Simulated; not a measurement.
# S2Mn2, PBEsol +U: a self-consistent calculation at fixed positions

Program: an electronic-structure code (development build), plane waves with its own PAW datasets. The cell matches entry 1538620 of the Crystallography Open Database, at 1.000 times its volume per atom.

## Input

Lengths are in Å, energies in eV and positions fractional. Keys for the starting density, mixing and convergence are left out.

```yaml
crystal:
  lattice:
    - [0.0, 2.604033, 2.604033]
    - [2.604033, 0.0, 2.604033]
    - [5.208066, 5.208066, 0.0]
  atoms:
    - { symbol: S, position: [0.5, 0.5, 0.25], spin: 0.0 }
    - { symbol: S, position: [0.5, 0.5, 0.75], spin: 0.0 }
    - { symbol: Mn, position: [0.0, 0.0, 0.0], spin: 4.5 }
    - { symbol: Mn, position: [0.0, 0.0, 0.5], spin: -4.5 }
kpoints:
  mp_grid: { grid: [6, 6, 3], shift: [0.0, 0.0, 0.0] }
magnetization:
  spin_polarized: true
  magnetic_field: 4.57
scf:
  occupations: { method: fermi_dirac }
hamiltonian:
  pseudopotentials: { kind: paw }
  xc: pbesol
  hubbard:
    projectors: all-electron-ortho-atomic
    sites: [{ species: Mn, l: d, u_eff: 4.66 }]
basis:
  ecutwfc: 420
```

## Result

- Free energy: -9507.1919 eV per cell, -2376.7980 eV per atom (its zero depends on the PAW datasets)
- Energy extrapolated to zero smearing: -9507.1919 eV per cell
- Valence electrons: 42
- k-points at the start of the run: 16
- Spin: collinear
- Total spin moment of the cell: about 0.0 μB

Electrons near each atom are the smooth valence density's integral over a sphere (radii in Å: S 1.32, Mn 1.40). The spheres may overlap, only waves up to 11 Å⁻¹ are summed, and the values aren't ionic charges. The spin moments are the program's own, from other spheres that don't overlap.

| Atom | Electrons | Spin moment, μB |
|---|---|---|
| S 1 | 5.45 | 0.00 |
| S 2 | 5.45 | 0.00 |
| Mn 3 | 13.90 | 4.43 |
| Mn 4 | 13.90 | -4.43 |

Long-wave Fourier components of the smooth valence density, as its integral over the cell times exp(-iG·r), in electrons:

| h k l | d, Å | Re | Im |
|---|---|---|---|
| 0 0 2 | 3.007 | 15.2 | 0.00 |
| 0 1 0 | 3.007 | 15.2 | 0.00 |
| 1 0 0 | 3.007 | 15.2 | 0.00 |
| 1 1 2 | 3.007 | 15.2 | 0.00 |
| 0 1 2 | 2.604 | 22.8 | 0.00 |
| 1 0 2 | 2.604 | 22.8 | 0.00 |
| 1 1 0 | 2.604 | 22.8 | 0.00 |
| 0 1 -2 | 1.841 | 14.8 | 0.00 |
| 1 0 -2 | 1.841 | 14.8 | 0.00 |
| 1 1 4 | 1.841 | 14.8 | 0.00 |
| 1 2 2 | 1.841 | 14.8 | 0.00 |
| 1 -1 0 | 1.841 | 14.8 | 0.00 |
| 2 1 2 | 1.841 | 14.8 | 0.00 |
| 0 1 4 | 1.570 | 11.3 | 0.00 |

This state isn't known to be the ground state.
